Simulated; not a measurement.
# Rh4Ge4, a composed functional: a self-consistent calculation at fixed positions

Program: an electronic-structure code (development build), plane waves with its own PAW datasets. The cell is strained, with displaced atoms. It was generated, and needn't be a real material.

## Input

Lengths are in Å, energies in eV and positions fractional. Keys for the starting density, mixing and convergence are left out.

```yaml
crystal:
  lattice:
    - [6.49027, -0.035436, 0.018916]
    - [-0.031171, 5.718127, 0.036321]
    - [0.009487, 0.02071, 3.219966]
  atoms:
    - { symbol: Rh, position: [0.230702, 0.056707, 0.190765] }
    - { symbol: Rh, position: [0.773576, 0.954644, 0.775494] }
    - { symbol: Rh, position: [0.691675, 0.529758, 0.736034] }
    - { symbol: Rh, position: [0.293426, 0.453352, 0.181092] }
    - { symbol: Ge, position: [0.549244, 0.123207, 0.324263] }
    - { symbol: Ge, position: [0.470388, 0.823524, 0.712218] }
    - { symbol: Ge, position: [0.079442, 0.305489, 0.639879] }
    - { symbol: Ge, position: [0.90394, 0.662054, 0.167973] }
kpoints:
  mp_grid: { grid: [3, 3, 6], shift: [0.0, 0.5, 0.0] }
magnetization:
  spin_polarized: false
scf:
  occupations: { method: fermi_dirac }
  lower_state_search: "off"
hamiltonian:
  pseudopotentials: { kind: paw }
  xc: { exchange: b88, correlation: pbe }
basis:
  ecutwfc: 420
```

## Result

- Free energy: -42896.4985 eV per cell, -5362.0623 eV per atom (its zero depends on the PAW datasets)
- Energy extrapolated to zero smearing: -42896.4435 eV per cell
- Valence electrons: 124
- k-points at the start of the run: 28
- Spin: not polarised

Electrons near each atom are the smooth valence density's integral over a sphere (radii in Å: Rh 1.40, Ge 1.40). The spheres may overlap, only waves up to 11 Å⁻¹ are summed, and the values aren't ionic charges.

| Atom | Electrons |
|---|---|
| Rh 1 | 16.94 |
| Rh 2 | 16.97 |
| Rh 3 | 16.85 |
| Rh 4 | 16.73 |
| Ge 5 | 13.99 |
| Ge 6 | 14.08 |
| Ge 7 | 13.73 |
| Ge 8 | 13.74 |

Long-wave Fourier components of the smooth valence density, as its integral over the cell times exp(-iG·r), in electrons:

| h k l | d, Å | Re | Im |
|---|---|---|---|
| 1 0 0 | 6.490 | -8.46 | 2.13 |
| 0 1 0 | 5.718 | 2.98 | -1.20 |
| 1 -1 0 | 4.314 | 11.4 | 4.05 |
| 1 1 0 | 4.267 | -30.3 | -3.38 |
| 2 0 0 | 3.245 | -13.8 | -2.43 |
| 0 0 1 | 3.220 | 1.33 | 1.43 |
| 1 0 1 | 2.891 | -21.5 | -4.65 |
| 1 0 -1 | 2.877 | 30.6 | -0.22 |
| 0 2 0 | 2.859 | 17.7 | -3.56 |
| 2 -1 0 | 2.836 | 23.4 | -4.44 |
| 0 1 1 | 2.821 | -13.7 | 7.75 |
| 2 1 0 | 2.809 | -17.2 | 0.30 |
| 0 1 -1 | 2.790 | 8.46 | 8.65 |
| 1 -2 0 | 2.627 | -15.9 | 3.69 |

This state isn't known to be the ground state.
